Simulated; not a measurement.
# Cl6K2Mn, a composed functional: a self-consistent calculation at fixed positions

Program: an electronic-structure code (development build), plane waves with its own PAW datasets. The cell is strained, with displaced atoms. It was generated, and needn't be a real material.

## Input

Lengths are in Å, energies in eV and positions fractional. Keys for the starting density, mixing and convergence are left out.

```yaml
crystal:
  lattice:
    - [-0.01899, 4.757192, 4.712174]
    - [4.626136, -0.047106, 4.74029]
    - [4.641273, 4.800445, -0.062243]
  atoms:
    - { symbol: Cl, position: [0.764276, 0.232063, 0.23993] }
    - { symbol: Cl, position: [0.226001, 0.762314, 0.24756] }
    - { symbol: Cl, position: [0.251393, 0.766326, 0.761771] }
    - { symbol: Cl, position: [0.776997, 0.237194, 0.759577] }
    - { symbol: Cl, position: [0.233115, 0.27489, 0.755292] }
    - { symbol: Cl, position: [0.742243, 0.825546, 0.216841] }
    - { symbol: K, position: [0.270015, 0.270842, 0.252247] }
    - { symbol: K, position: [0.746616, 0.760935, 0.747591] }
    - { symbol: Mn, position: [0.020691, 0.978422, 0.008174] }
kpoints:
  mp_grid: { grid: [4, 4, 3], shift: [0.5, 0.0, 0.5] }
magnetization:
  spin_polarized: false
scf:
  occupations: { method: fermi_dirac }
  lower_state_search: "off"
hamiltonian:
  pseudopotentials: { kind: paw }
  xc: { exchange: { b88: 0.53, pbe: 0.47 }, correlation: pbesol }
basis:
  ecutwfc: 420
```

## Result

- Free energy: -13510.5908 eV per cell, -1501.1768 eV per atom (its zero depends on the PAW datasets)
- Energy extrapolated to zero smearing: -13510.4055 eV per cell
- Valence electrons: 75
- k-points at the start of the run: 24
- Spin: not polarised

Electrons near each atom are the smooth valence density's integral over a sphere (radii in Å: Cl 1.28, K 1.40, Mn 1.40). The spheres may overlap, only waves up to 11 Å⁻¹ are summed, and the values aren't ionic charges.

| Atom | Electrons |
|---|---|
| Cl 1 | 6.25 |
| Cl 2 | 6.28 |
| Cl 3 | 6.27 |
| Cl 4 | 6.22 |
| Cl 5 | 6.18 |
| Cl 6 | 6.31 |
| K 7 | 7.82 |
| K 8 | 7.81 |
| Mn 9 | 15.20 |

Long-wave Fourier components of the smooth valence density, as the integral over the cell of the density times exp(-iG·r), in electrons:

| h k l | d, Å | Re | Im |
|---|---|---|---|
| 0 0 1 | 5.511 | 15.5 | -0.48 |
| 0 1 0 | 5.487 | 16.3 | 1.05 |
| 1 0 0 | 5.446 | 14.5 | -1.58 |
| 1 1 1 | 5.416 | 18.4 | -1.14 |
| 1 0 1 | 4.802 | 9.52 | -0.08 |
| 1 1 0 | 4.757 | 10.3 | 4.06 |
| 0 1 1 | 4.643 | 9.47 | -0.18 |
| 0 1 -1 | 3.412 | 14.6 | 3.96 |
| 2 1 1 | 3.348 | 13.5 | -4.01 |
| 1 -1 0 | 3.339 | 13.1 | 1.18 |
| 1 1 2 | 3.336 | 13.8 | -2.36 |
| 1 0 -1 | 3.335 | 13.8 | -0.91 |
| 1 2 1 | 3.311 | 14.5 | 1.93 |
| 1 0 2 | 2.900 | 11.2 | -2.03 |

This state isn't known to be the ground state. Spin polarisation was switched off, and a magnetic state may lie much lower.
